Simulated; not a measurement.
# Hf2Lu4, PBE: a self-consistent calculation at fixed positions

Program: an electronic-structure code (development build), plane waves with its own PAW datasets. The cell is a known structure type with other elements put in, at an estimated volume. It was generated, and needn't be a real material.

## Input

Lengths are in Å, energies in eV and positions fractional. Keys for the starting density, mixing and convergence are left out.

```yaml
crystal:
  lattice:
    - [0.0, 4.100855, 4.100855]
    - [4.100855, 0.0, 4.100855]
    - [4.100855, 4.100855, 0.0]
  atoms:
    - { symbol: Hf, position: [0.0, 0.0, 0.0] }
    - { symbol: Hf, position: [0.25, 0.25, 0.25] }
    - { symbol: Lu, position: [0.625, 0.625, 0.625] }
    - { symbol: Lu, position: [0.125, 0.625, 0.625] }
    - { symbol: Lu, position: [0.625, 0.625, 0.125] }
    - { symbol: Lu, position: [0.625, 0.125, 0.625] }
kpoints:
  mp_grid: { grid: [4, 4, 4], shift: [0.0, 0.0, 0.0] }
magnetization:
  spin_polarized: false
scf:
  occupations: { method: fermi_dirac }
  lower_state_search: "off"
hamiltonian:
  pseudopotentials: { kind: paw }
  xc: pbe
basis:
  ecutwfc: 420
```

## Result

- Free energy: -90368.5395 eV per cell, -15061.4232 eV per atom (its zero depends on the PAW datasets)
- Energy extrapolated to zero smearing: -90368.3464 eV per cell
- Valence electrons: 152
- k-points at the start of the run: 8
- Spin: not polarised

Electrons near each atom are the smooth valence density's integral over a sphere (radii in Å: Hf 1.40, Lu 1.40). The spheres may overlap, only waves up to 11 Å⁻¹ are summed, and the values aren't ionic charges.

| Atom | Electrons |
|---|---|
| Hf 1 | 23.78 |
| Hf 2 | 23.78 |
| Lu 3 | 23.28 |
| Lu 4 | 23.28 |
| Lu 5 | 23.28 |
| Lu 6 | 23.28 |

Long-wave Fourier components of the smooth valence density, as its integral over the cell times exp(-iG·r), in electrons:

| h k l | d, Å | Re | Im |
|---|---|---|---|
| 0 0 1 | 4.735 | -8.10 | 8.10 |
| 0 1 0 | 4.735 | -8.10 | 8.10 |
| 1 0 0 | 4.735 | -8.10 | 8.10 |
| 1 1 1 | 4.735 | -8.10 | -8.10 |
| 0 1 -1 | 2.900 | 33.9 | 0.00 |
| 1 0 -1 | 2.900 | 33.9 | 0.00 |
| 1 1 2 | 2.900 | 33.9 | 0.00 |
| 1 2 1 | 2.900 | 33.9 | 0.00 |
| 1 -1 0 | 2.900 | 33.9 | 0.00 |
| 2 1 1 | 2.900 | 33.9 | 0.00 |
| 0 1 2 | 2.473 | 36.2 | 36.2 |
| 0 2 1 | 2.473 | 36.2 | 36.2 |
| 1 0 2 | 2.473 | 36.2 | 36.2 |
| 1 1 -1 | 2.473 | 36.2 | -36.2 |

This state isn't known to be the ground state.
